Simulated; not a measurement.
# Cl2N2Zr2, PBE: a self-consistent calculation at fixed positions

Program: an electronic-structure code (development build), plane waves with its own PAW datasets. The cell matches entry 1521250 of the Crystallography Open Database, at 0.998 times its volume per atom.

## Input

Lengths are in Å, energies in eV and positions fractional. Keys for the starting density, mixing and convergence are left out.

```yaml
crystal:
  lattice:
    - [1.800944, 3.119325, 0.0]
    - [-1.800944, 3.119325, 0.0]
    - [0.0, -2.07955, 9.218861]
  atoms:
    - { symbol: Cl, position: [0.3868, 0.3868, 0.1604] }
    - { symbol: Cl, position: [0.6132, 0.6132, 0.8396] }
    - { symbol: "N", position: [0.2039, 0.2039, 0.6117] }
    - { symbol: "N", position: [0.7961, 0.7961, 0.3883] }
    - { symbol: Zr, position: [0.1194, 0.1194, 0.3582] }
    - { symbol: Zr, position: [0.8806, 0.8806, 0.6418] }
kpoints:
  mp_grid: { grid: [6, 6, 2], shift: [0.0, 0.0, 0.0] }
magnetization:
  spin_polarized: false
scf:
  occupations: { method: fermi_dirac }
  lower_state_search: "off"
hamiltonian:
  pseudopotentials: { kind: paw }
  xc: pbe
basis:
  ecutwfc: 420
```

## Result

- Free energy: -11305.1347 eV per cell, -1884.1891 eV per atom (its zero depends on the PAW datasets)
- Energy extrapolated to zero smearing: -11305.1346 eV per cell
- Valence electrons: 48
- k-points at the start of the run: 26
- Spin: not polarised

Electrons near each atom are the smooth valence density's integral over a sphere (radii in Å: Cl 1.28, N 1.02, Zr 1.40). The spheres may overlap, only waves up to 11 Å⁻¹ are summed, and the values aren't ionic charges.

| Atom | Electrons |
|---|---|
| Cl 1 | 6.24 |
| Cl 2 | 6.24 |
| N 3 | 5.05 |
| N 4 | 5.05 |
| Zr 5 | 10.29 |
| Zr 6 | 10.29 |

Long-wave Fourier components of the smooth valence density, as its integral over the cell times exp(-iG·r), in electrons:

| h k l | d, Å | Re | Im |
|---|---|---|---|
| 0 0 1 | 9.219 | -14.1 | 0.00 |
| 0 0 2 | 4.609 | -6.55 | 0.00 |
| 0 1 0 | 3.100 | 5.42 | 0.00 |
| 1 0 0 | 3.100 | 5.42 | 0.00 |
| 1 1 -1 | 3.100 | 5.42 | 0.00 |
| 0 0 3 | 3.073 | 7.21 | 0.00 |
| 1 0 -1 | 3.043 | -4.14 | 0.00 |
| 0 1 -1 | 3.043 | -4.14 | 0.00 |
| 1 1 0 | 3.043 | -4.14 | 0.00 |
| 0 1 1 | 2.843 | -14.5 | 0.00 |
| 1 0 1 | 2.843 | -14.5 | 0.00 |
| 1 1 -2 | 2.843 | -14.5 | 0.00 |
| 1 0 -2 | 2.717 | 3.48 | 0.00 |
| 0 1 -2 | 2.717 | 3.48 | 0.00 |

This state isn't known to be the ground state.
